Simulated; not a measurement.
# Ge2Lu2Au2, PBE: a self-consistent calculation at fixed positions

Program: an electronic-structure code (development build), plane waves with its own PAW datasets. The cell matches entry 1510166 of the Crystallography Open Database, at 0.976 times its volume per atom.

## Input

Lengths are in Å, energies in eV and positions fractional. Keys for the starting density, mixing and convergence are left out.

```yaml
crystal:
  lattice:
    - [4.341975, 0.0, 0.0]
    - [-2.170988, 3.760265, 0.0]
    - [0.0, 0.0, 7.056069]
  atoms:
    - { symbol: Ge, position: [0.3333, 0.6667, 0.2886] }
    - { symbol: Ge, position: [0.6666, 0.3333, 0.7886] }
    - { symbol: Lu, position: [0.0, 0.0, 0.9941] }
    - { symbol: Lu, position: [0.0, 0.0, 0.4941] }
    - { symbol: Au, position: [0.3333, 0.6667, 0.7] }
    - { symbol: Au, position: [0.6666, 0.3333, 0.2] }
kpoints:
  mp_grid: { grid: [5, 5, 3], shift: [0.0, 0.0, 0.0] }
magnetization:
  spin_polarized: false
scf:
  occupations: { method: tetrahedron }
  lower_state_search: "off"
hamiltonian:
  pseudopotentials: { kind: paw }
  xc: pbe
basis:
  ecutwfc: 420
```

## Result

- Free energy: -64357.7896 eV per cell, -10726.2983 eV per atom (its zero depends on the PAW datasets)
- Valence electrons: 116
- k-points at the start of the run: 24
- Spin: not polarised

Electrons near each atom are the smooth valence density's integral over a sphere (radii in Å: Ge 1.40, Lu 1.40, Au 1.40). The spheres may overlap, only waves up to 11 Å⁻¹ are summed, and the values aren't ionic charges.

| Atom | Electrons |
|---|---|
| Ge 1 | 13.20 |
| Ge 2 | 13.20 |
| Lu 3 | 22.91 |
| Lu 4 | 22.91 |
| Au 5 | 18.09 |
| Au 6 | 18.09 |

Long-wave Fourier components of the smooth valence density, as its integral over the cell times exp(-iG·r), in electrons:

| h k l | d, Å | Re | Im |
|---|---|---|---|
| 0 1 0 | 3.760 | 13.8 | 0.00 |
| 1 0 0 | 3.760 | 13.8 | -0.01 |
| 1 -1 0 | 3.760 | 13.8 | -0.01 |
| 0 0 2 | 3.528 | -2.79 | -2.95 |
| 0 1 1 | 3.318 | -3.72 | -11.1 |
| 0 1 -1 | 3.318 | 3.72 | -11.1 |
| 1 -1 1 | 3.318 | -3.72 | -11.1 |
| 1 -1 -1 | 3.318 | 3.73 | -11.1 |
| 1 0 1 | 3.318 | 3.72 | 11.1 |
| 1 0 -1 | 3.318 | -3.73 | 11.1 |
| 0 1 2 | 2.573 | 46.8 | 4.03 |
| 0 1 -2 | 2.573 | 46.8 | -4.03 |
| 1 0 2 | 2.573 | 46.8 | 4.04 |
| 1 0 -2 | 2.573 | 46.8 | -4.03 |

This state isn't known to be the ground state.
